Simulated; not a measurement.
# Pt2O2S2La2, a composed functional: a self-consistent calculation at fixed positions

Program: an electronic-structure code (development build), plane waves with its own PAW datasets. The cell is a known structure type with other elements put in, at an estimated volume, with no exact symmetry. It was generated, and needn't be a real material.

## Input

Lengths are in Å, energies in eV and positions fractional. Keys for the starting density, mixing and convergence are left out.

```yaml
crystal:
  lattice:
    - [3.8956484, -0.00038991, 0.00521547]
    - [-0.00038991, 3.94748603, -0.02579915]
    - [0.01163958, -0.05757964, 8.41510746]
  atoms:
    - { symbol: Pt, position: [0.748032, 0.245261, 0.501658] }
    - { symbol: Pt, position: [0.230333, 0.761237, 0.501146] }
    - { symbol: O, position: [0.754336, 0.244084, 0.003562] }
    - { symbol: O, position: [0.250122, 0.753548, 0.001613] }
    - { symbol: S, position: [0.249885, 0.2455, 0.692928] }
    - { symbol: S, position: [0.743466, 0.741648, 0.308068] }
    - { symbol: La, position: [0.257146, 0.251896, 0.130405] }
    - { symbol: La, position: [0.755314, 0.747327, 0.864776] }
kpoints:
  mp_grid: { grid: [5, 5, 2], shift: [0.5, 0.5, 0.5] }
magnetization:
  spin_polarized: false
scf:
  occupations: { method: fermi_dirac }
  lower_state_search: "off"
hamiltonian:
  pseudopotentials: { kind: paw }
  xc: { exchange: r2scan, correlation: pbe }
basis:
  ecutwfc: 500
```

## Result

- Free energy: -40556.6762 eV per cell, -5069.5845 eV per atom (its zero depends on the PAW datasets)
- Energy extrapolated to zero smearing: -40556.5678 eV per cell
- Valence electrons: 82
- k-points at the start of the run: 25
- Spin: not polarised

Electrons near each atom are the smooth valence density's integral over a sphere (radii in Å: Pt 1.40, O 0.95, S 1.32, La 1.40). The spheres may overlap, only waves up to 11 Å⁻¹ are summed, and the values aren't ionic charges.

| Atom | Electrons |
|---|---|
| Pt 1 | 17.06 |
| Pt 2 | 17.06 |
| O 3 | 5.89 |
| O 4 | 5.88 |
| S 5 | 5.52 |
| S 6 | 5.49 |
| La 7 | 8.50 |
| La 8 | 8.43 |

Long-wave Fourier components of the smooth valence density, as its integral over the cell times exp(-iG·r), in electrons:

| h k l | d, Å | Re | Im |
|---|---|---|---|
| 0 0 1 | 8.415 | -13.0 | 0.30 |
| 0 0 2 | 4.207 | 30.9 | -0.85 |
| 0 1 0 | 3.947 | 1.39 | -0.04 |
| 1 0 0 | 3.896 | 1.40 | 0.09 |
| 0 1 -1 | 3.592 | 0.48 | -0.36 |
| 0 1 1 | 3.555 | -2.53 | 0.12 |
| 1 0 1 | 3.539 | -2.68 | 0.20 |
| 1 0 -1 | 3.531 | 0.17 | -0.69 |
| 0 1 -2 | 2.898 | 12.3 | -0.06 |
| 1 0 2 | 2.862 | -8.94 | 0.06 |
| 0 1 2 | 2.860 | -9.26 | -0.36 |
| 1 0 -2 | 2.855 | 11.6 | -0.31 |
| 0 0 3 | 2.805 | -13.4 | -0.19 |
| 1 -1 0 | 2.773 | -17.2 | -1.98 |

This state isn't known to be the ground state.
